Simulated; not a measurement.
# PbZn2Cl2, BLYP: a self-consistent calculation at fixed positions

Program: an electronic-structure code (development build), plane waves with its own PAW datasets. The cell is a known structure type with other elements put in, at an estimated volume. It was generated, and needn't be a real material.

## Input

Lengths are in Å, energies in eV and positions fractional. Keys for the starting density, mixing and convergence are left out.

```yaml
crystal:
  lattice:
    - [4.271375, 4.271375, 0.0]
    - [4.271375, -4.271375, 0.0]
    - [0.0, 0.0, -4.271375]
  atoms:
    - { symbol: Pb, position: [0.0, 0.0, 0.0] }
    - { symbol: Zn, position: [0.25, 0.75, 0.0] }
    - { symbol: Zn, position: [0.75, 0.25, 0.0] }
    - { symbol: Cl, position: [0.25, 0.25, 0.5] }
    - { symbol: Cl, position: [0.75, 0.75, 0.5] }
kpoints:
  mp_grid: { grid: [3, 3, 4], shift: [0.5, 0.5, 0.5] }
magnetization:
  spin_polarized: false
scf:
  occupations: { method: fermi_dirac, width: 0.031 }
  lower_state_search: "off"
hamiltonian:
  pseudopotentials: { kind: paw }
  xc: blyp
basis:
  ecutwfc: 420
```

## Result

- Free energy: -20758.6510 eV per cell, -4151.7302 eV per atom (its zero depends on the PAW datasets)
- Energy extrapolated to zero smearing: -20758.6504 eV per cell
- Valence electrons: 52
- k-points at the start of the run: 8
- Spin: not polarised

Electrons near each atom are the smooth valence density's integral over a sphere (radii in Å: Pb 1.40, Zn 1.40, Cl 1.28). The spheres may overlap, only waves up to 11 Å⁻¹ are summed, and the values aren't ionic charges.

| Atom | Electrons |
|---|---|
| Pb 1 | 12.38 |
| Zn 2 | 11.36 |
| Zn 3 | 11.36 |
| Cl 4 | 6.12 |
| Cl 5 | 6.12 |

Long-wave Fourier components of the smooth valence density, as its integral over the cell times exp(-iG·r), in electrons:

| h k l | d, Å | Re | Im |
|---|---|---|---|
| 0 1 0 | 6.041 | 11.5 | 0.00 |
| 1 0 0 | 6.041 | 11.5 | 0.00 |
| 0 0 1 | 4.271 | 19.3 | 0.00 |
| 1 1 0 | 4.271 | 19.3 | 0.00 |
| 1 -1 0 | 4.271 | 0.32 | 0.00 |
| 0 1 1 | 3.488 | 8.59 | 0.00 |
| 0 1 -1 | 3.488 | 8.59 | 0.00 |
| 1 0 1 | 3.488 | 8.59 | 0.00 |
| 1 0 -1 | 3.488 | 8.59 | 0.00 |
| 0 2 0 | 3.020 | -16.5 | 0.00 |
| 1 1 1 | 3.020 | 31.7 | 0.00 |
| 1 1 -1 | 3.020 | 31.7 | 0.00 |
| 1 -1 1 | 3.020 | -16.5 | 0.00 |
| 1 -1 -1 | 3.020 | -16.5 | 0.00 |

This state isn't known to be the ground state.
